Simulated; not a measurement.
# Bi2Mn2F4O4, PBE: a self-consistent calculation at fixed positions

Program: an electronic-structure code (development build), plane waves with its own PAW datasets. The cell is a known structure type with other elements put in, then strained and with its atoms displaced. It was generated, and needn't be a real material.

## Input

Lengths are in Å, energies in eV and positions fractional. Keys for the starting density, mixing and convergence are left out.

```yaml
crystal:
  lattice:
    - [-0.081514, 4.890354, -0.049729]
    - [5.916495, -2.543057, 0.085282]
    - [1.248916, 0.031817, -5.441637]
  atoms:
    - { symbol: Bi, position: [0.141037, 0.970864, 0.756944] }
    - { symbol: Bi, position: [0.810821, 0.98059, 0.242765] }
    - { symbol: Mn, position: [0.464909, 0.509812, 0.014332] }
    - { symbol: Mn, position: [0.982402, 0.482215, 0.510037] }
    - { symbol: F, position: [0.687166, 0.395029, 0.820724] }
    - { symbol: F, position: [0.355609, 0.614419, 0.686235] }
    - { symbol: F, position: [0.252187, 0.580178, 0.180591] }
    - { symbol: F, position: [0.635844, 0.400189, 0.334176] }
    - { symbol: O, position: [0.201358, 0.190256, 0.031541] }
    - { symbol: O, position: [0.00851, 0.816732, 0.443466] }
    - { symbol: O, position: [0.772328, 0.801763, 0.004656] }
    - { symbol: O, position: [0.992754, 0.183384, 0.551047] }
kpoints:
  mp_grid: { grid: [4, 3, 4], shift: [0.5, 0.5, 0.5] }
magnetization:
  spin_polarized: false
scf:
  occupations: { method: fermi_dirac }
  lower_state_search: "off"
hamiltonian:
  pseudopotentials: { kind: paw }
  xc: pbe
basis:
  ecutwfc: 420
```

## Result

- Free energy: -38088.3214 eV per cell, -3174.0268 eV per atom (its zero depends on the PAW datasets)
- Energy extrapolated to zero smearing: -38088.0644 eV per cell
- Valence electrons: 112
- k-points at the start of the run: 24
- Spin: not polarised

Electrons near each atom are the smooth valence density's integral over a sphere (radii in Å: Bi 1.40, Mn 1.40, F 0.96, O 0.95). The spheres may overlap, only waves up to 11 Å⁻¹ are summed, and the values aren't ionic charges.

| Atom | Electrons |
|---|---|
| Bi 1 | 13.12 |
| Bi 2 | 13.50 |
| Mn 3 | 16.17 |
| Mn 4 | 14.84 |
| F 5 | 6.70 |
| F 6 | 6.69 |
| F 7 | 6.84 |
| F 8 | 6.70 |
| O 9 | 5.77 |
| O 10 | 5.81 |
| O 11 | 5.95 |
| O 12 | 5.75 |

Long-wave Fourier components of the smooth valence density, as its integral over the cell times exp(-iG·r), in electrons:

| h k l | d, Å | Re | Im |
|---|---|---|---|
| 0 1 0 | 5.737 | -15.2 | 2.61 |
| 0 0 1 | 5.453 | 1.19 | -1.43 |
| 1 -1 0 | 4.558 | 19.9 | 3.47 |
| 0 1 1 | 4.458 | 1.50 | 2.50 |
| 1 0 0 | 4.438 | 13.3 | -0.21 |
| 1 0 1 | 3.625 | -14.1 | -2.26 |
| 1 -1 -1 | 3.618 | 14.1 | 6.57 |
| 0 1 -1 | 3.588 | -0.73 | 1.97 |
| 1 -1 1 | 3.387 | 38.0 | 1.51 |
| 1 0 -1 | 3.284 | -36.7 | -5.25 |
| 1 -2 0 | 3.067 | 20.9 | -4.45 |
| 1 1 0 | 2.960 | 22.4 | 2.75 |
| 1 -2 -1 | 2.877 | -21.8 | -2.99 |
| 0 2 0 | 2.869 | 27.9 | 5.64 |

This state isn't known to be the ground state.
